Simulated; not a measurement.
# AlH2O, a composed functional: a self-consistent calculation at fixed positions

Program: an electronic-structure code (development build), plane waves with its own PAW datasets. The system is an isolated atom, molecule or cluster in a periodic box.

## Input

Lengths are in Å, energies in eV and positions fractional. Keys for the starting density, mixing and convergence are left out.

```yaml
crystal:
  lattice:
    - [10.862446, 0.0, 0.0]
    - [0.0, 10.862446, 0.0]
    - [0.0, 0.0, 10.862446]
  atoms:
    - { symbol: Al, position: [0.5, 0.5, 0.5], spin: 0.5 }
    - { symbol: H, position: [0.642440973, 0.5, 0.5] }
    - { symbol: H, position: [0.428779514, 0.623357501, 0.5] }
    - { symbol: O, position: [0.420130046, 0.361661182, 0.5], spin: 0.5 }
kpoints:
  mp_grid: { grid: [1, 1, 1], shift: [0.0, 0.0, 0.0] }
magnetization:
  spin_polarized: true
scf:
  occupations: { method: fermi_dirac }
hamiltonian:
  pseudopotentials: { kind: paw }
  xc: { exchange: r2scan, correlation: pbe }
basis:
  ecutwfc: 500
```

## Result

- Free energy: -1137.8885 eV per cell, -284.4721 eV per atom (its zero depends on the PAW datasets)
- Energy extrapolated to zero smearing: -1137.8885 eV per cell
- Valence electrons: 11
- k-points at the start of the run: 1
- Spin: collinear
- Total spin moment of the cell: about 1.0 μB

Electrons near each atom are the smooth valence density's integral over a sphere (radii in Å: Al 1.40, H 0.66, O 0.95). The spheres may overlap, only waves up to 11 Å⁻¹ are summed, and the values aren't ionic charges. The spin moments are the program's own, from other spheres that don't overlap.

| Atom | Electrons | Spin moment, μB |
|---|---|---|
| Al 1 | 2.89 | 0.00 |
| H 2 | 0.70 | 0.02 |
| H 3 | 0.70 | 0.02 |
| O 4 | 5.46 | 0.72 |

Long-wave Fourier components of the smooth valence density, as its integral over the cell times exp(-iG·r), in electrons:

| h k l | d, Å | Re | Im |
|---|---|---|---|
| 0 0 1 | 10.862 | -10.5 | 0.00 |
| 0 1 0 | 10.862 | -7.94 | -3.90 |
| 1 0 0 | 10.862 | -9.17 | -2.57 |
| 0 1 1 | 7.681 | 7.58 | 3.78 |
| 0 1 -1 | 7.681 | 7.58 | 3.78 |
| 1 0 1 | 7.681 | 8.77 | 2.49 |
| 1 0 -1 | 7.681 | 8.77 | 2.49 |
| 1 1 0 | 7.681 | 4.69 | 4.62 |
| 1 -1 0 | 7.681 | 8.45 | -1.99 |
| 1 1 1 | 6.271 | -4.44 | -4.48 |
| 1 1 -1 | 6.271 | -4.44 | -4.48 |
| 1 -1 1 | 6.271 | -8.10 | 1.92 |
| 1 -1 -1 | 6.271 | -8.10 | 1.92 |
| 0 0 2 | 5.431 | 9.25 | 0.00 |

This state isn't known to be the ground state.
